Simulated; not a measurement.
# Al15N16, PBE: a self-consistent calculation at fixed positions

Program: an electronic-structure code (development build), plane waves with its own PAW datasets. The cell is a crystal's, with a point defect. It was generated, and needn't be a real material.

## Input

Lengths are in Å, energies in eV and positions fractional. Keys for the starting density, mixing and convergence are left out.

```yaml
crystal:
  lattice:
    - [-2.051506, -0.224619, 5.905274]
    - [6.008495, -4.276358, 2.069496]
    - [3.991273, 4.161277, -0.186992]
  atoms:
    - { symbol: Al, position: [0.005314, 0.005023, 0.012011] }
    - { symbol: Al, position: [0.051969, 0.986327, 0.51488] }
    - { symbol: Al, position: [0.251271, 0.2331, 0.271135] }
    - { symbol: Al, position: [0.523445, 0.520948, 0.474287] }
    - { symbol: Al, position: [0.46384, 0.514567, 0.000334] }
    - { symbol: Al, position: [0.760335, 0.733795, 0.776853] }
    - { symbol: Al, position: [0.753583, 0.770373, 0.290138] }
    - { symbol: Al, position: [0.612549, 0.125526, 0.615773] }
    - { symbol: Al, position: [0.590248, 0.149949, 0.092361] }
    - { symbol: Al, position: [0.87617, 0.386993, 0.88861] }
    - { symbol: Al, position: [0.881856, 0.3823, 0.368301] }
    - { symbol: Al, position: [0.060562, 0.648906, 0.107208] }
    - { symbol: Al, position: [0.119372, 0.594547, 0.605093] }
    - { symbol: Al, position: [0.362651, 0.88318, 0.383019] }
    - { symbol: Al, position: [0.346684, 0.900699, 0.860002] }
    - { symbol: "N", position: [0.301553, 0.062329, 0.562081] }
    - { symbol: "N", position: [0.29694, 0.045085, 0.088815] }
    - { symbol: "N", position: [0.587385, 0.293443, 0.806533] }
    - { symbol: "N", position: [0.582863, 0.314689, 0.329336] }
    - { symbol: "N", position: [0.794872, 0.586534, 0.061791] }
    - { symbol: "N", position: [0.796587, 0.559657, 0.537809] }
    - { symbol: "N", position: [0.054105, 0.821037, 0.314358] }
    - { symbol: "N", position: [0.10713, 0.824969, 0.814137] }
    - { symbol: "N", position: [0.937593, 0.188422, 0.188607] }
    - { symbol: "N", position: [0.955192, 0.194106, 0.696844] }
    - { symbol: "N", position: [0.193295, 0.425576, 0.421062] }
    - { symbol: "N", position: [0.221743, 0.429304, 0.936286] }
    - { symbol: "N", position: [0.414706, 0.699555, 0.736336] }
    - { symbol: "N", position: [0.428552, 0.697596, 0.193781] }
    - { symbol: "N", position: [0.676407, 0.919651, 0.955289] }
    - { symbol: "N", position: [0.717254, 0.945745, 0.409559] }
kpoints:
  mp_grid: { grid: [3, 3, 4], shift: [0.5, 0.5, 0.5] }
magnetization:
  spin_polarized: false
scf:
  occupations: { method: cold, width: 0.0414 }
  lower_state_search: "off"
hamiltonian:
  pseudopotentials: { kind: paw }
  xc: pbe
total_charge: -1
basis:
  ecutwfc: 420
```

## Result

- Free energy: -14211.1895 eV per cell, -458.4255 eV per atom (its zero depends on the PAW datasets)
- Energy extrapolated to zero smearing: -14211.1890 eV per cell
- Valence electrons: 126
- k-points at the start of the run: 18
- Spin: not polarised

Electrons near each atom are the smooth valence density's integral over a sphere (radii in Å: Al 1.40, N 1.02). The spheres may overlap, only waves up to 11 Å⁻¹ are summed, and the values aren't ionic charges.

| Atom | Electrons |
|---|---|
| Al 1 | 3.67 |
| Al 2 | 4.50 |
| Al 3 | 3.68 |
| Al 4 | 3.83 |
| Al 5 | 4.10 |
| Al 6 | 3.32 |
| Al 7 | 4.46 |
| Al 8 | 3.36 |
| Al 9 | 3.30 |
| Al 10 | 3.18 |
| Al 11 | 3.64 |
| Al 12 | 3.78 |
| Al 13 | 3.30 |
| Al 14 | 3.66 |
| Al 15 | 4.87 |
| N 16 | 5.40 |
| N 17 | 5.32 |
| N 18 | 5.11 |
| N 19 | 5.20 |
| N 20 | 5.34 |
| N 21 | 5.36 |
| N 22 | 5.37 |
| N 23 | 5.30 |
| N 24 | 5.18 |
| N 25 | 4.85 |
| N 26 | 5.12 |
| N 27 | 5.07 |
| N 28 | 5.16 |
| N 29 | 5.18 |
| N 30 | 5.11 |
| N 31 | 5.18 |

Long-wave Fourier components of the smooth valence density, as its integral over the cell times exp(-iG·r), in electrons:

| h k l | d, Å | Re | Im |
|---|---|---|---|
| 0 1 0 | 7.581 | 2.32 | 2.80 |
| 1 0 0 | 5.989 | 0.42 | -0.47 |
| 0 0 1 | 5.476 | 0.78 | -4.10 |
| 1 1 0 | 4.838 | 3.37 | -3.56 |
| 1 0 -1 | 4.787 | -3.67 | 0.65 |
| 0 1 1 | 4.773 | 0.06 | 2.24 |
| 1 -1 0 | 4.572 | -0.30 | -1.92 |
| 1 -1 -1 | 4.198 | -0.30 | 6.78 |
| 0 1 -1 | 4.167 | 0.69 | 3.44 |
| 1 1 -1 | 3.912 | -0.89 | -3.44 |
| 0 2 0 | 3.790 | -0.82 | 1.92 |
| 1 0 1 | 3.562 | -0.02 | -1.86 |
| 1 1 1 | 3.394 | 1.46 | 2.15 |
| 0 2 1 | 3.347 | -1.64 | -2.29 |

This state isn't known to be the ground state.
